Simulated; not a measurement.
# P2ZrH2S6, PBE +U: a self-consistent calculation at fixed positions

Program: an electronic-structure code (development build), plane waves with its own PAW datasets. The cell is a known structure type with other elements put in, at an estimated volume. It was generated, and needn't be a real material.

## Input

Lengths are in Å, energies in eV and positions fractional. Keys for the starting density, mixing and convergence are left out.

```yaml
crystal:
  lattice:
    - [6.567893, 0.0, 0.0]
    - [-3.283947, 5.687968, 0.0]
    - [0.0, 0.0, 6.763063]
  atoms:
    - { symbol: P, position: [0.3333, 0.6667, 0.298] }
    - { symbol: P, position: [0.6667, 0.3333, 0.702] }
    - { symbol: Zr, position: [0.0, 0.0, 0.0] }
    - { symbol: H, position: [0.3333, 0.6667, 0.554] }
    - { symbol: H, position: [0.6667, 0.3333, 0.446] }
    - { symbol: S, position: [0.18, 0.82, 0.214] }
    - { symbol: S, position: [0.18, 0.36, 0.214] }
    - { symbol: S, position: [0.64, 0.82, 0.214] }
    - { symbol: S, position: [0.82, 0.18, 0.786] }
    - { symbol: S, position: [0.82, 0.64, 0.786] }
    - { symbol: S, position: [0.36, 0.18, 0.786] }
kpoints:
  mp_grid: { grid: [3, 3, 3], shift: [0.0, 0.0, 0.0] }
magnetization:
  spin_polarized: false
scf:
  occupations: { method: fermi_dirac }
  lower_state_search: "off"
hamiltonian:
  pseudopotentials: { kind: paw }
  xc: pbe
  hubbard:
    projectors: all-electron-ortho-atomic
    sites: [{ species: Zr, l: d, u_eff: 2.72 }]
basis:
  ecutwfc: 420
```

## Result

- Free energy: -11134.9307 eV per cell, -1012.2664 eV per atom (its zero depends on the PAW datasets)
- Energy extrapolated to zero smearing: -11134.9244 eV per cell
- Valence electrons: 60
- k-points at the start of the run: 10
- Spin: not polarised

Electrons near each atom are the smooth valence density's integral over a sphere (radii in Å: P 1.39, Zr 1.40, H 0.66, S 1.32). The spheres may overlap, only waves up to 11 Å⁻¹ are summed, and the values aren't ionic charges.

| Atom | Electrons |
|---|---|
| P 1 | 6.43 |
| P 2 | 6.43 |
| Zr 3 | 9.94 |
| H 4 | 0.57 |
| H 5 | 0.57 |
| S 6 | 5.78 |
| S 7 | 5.78 |
| S 8 | 5.78 |
| S 9 | 5.78 |
| S 10 | 5.78 |
| S 11 | 5.78 |

Eigenvalues of the Hubbard occupation matrices (for one spin):

- Zr 3 4d: 0.23 0.24 0.24 0.32 0.32

Long-wave Fourier components of the smooth valence density, as its integral over the cell times exp(-iG·r), in electrons:

| h k l | d, Å | Re | Im |
|---|---|---|---|
| 0 0 1 | 6.763 | 12.8 | 0.00 |
| 0 1 0 | 5.688 | 6.83 | 0.00 |
| 1 0 0 | 5.688 | 6.83 | 0.00 |
| 1 -1 0 | 5.688 | 6.83 | 0.00 |
| 0 1 1 | 4.353 | 22.5 | 0.00 |
| 0 1 -1 | 4.353 | -2.74 | 0.00 |
| 1 0 1 | 4.353 | -2.74 | 0.00 |
| 1 0 -1 | 4.353 | 22.5 | 0.00 |
| 1 -1 1 | 4.353 | 22.5 | 0.00 |
| 1 -1 -1 | 4.353 | -2.74 | 0.00 |
| 0 0 2 | 3.381 | -12.7 | 0.00 |
| 1 1 0 | 3.284 | 5.77 | 0.00 |
| 1 -2 0 | 3.284 | 5.77 | 0.00 |
| 2 -1 0 | 3.284 | 5.77 | 0.00 |

This state isn't known to be the ground state.
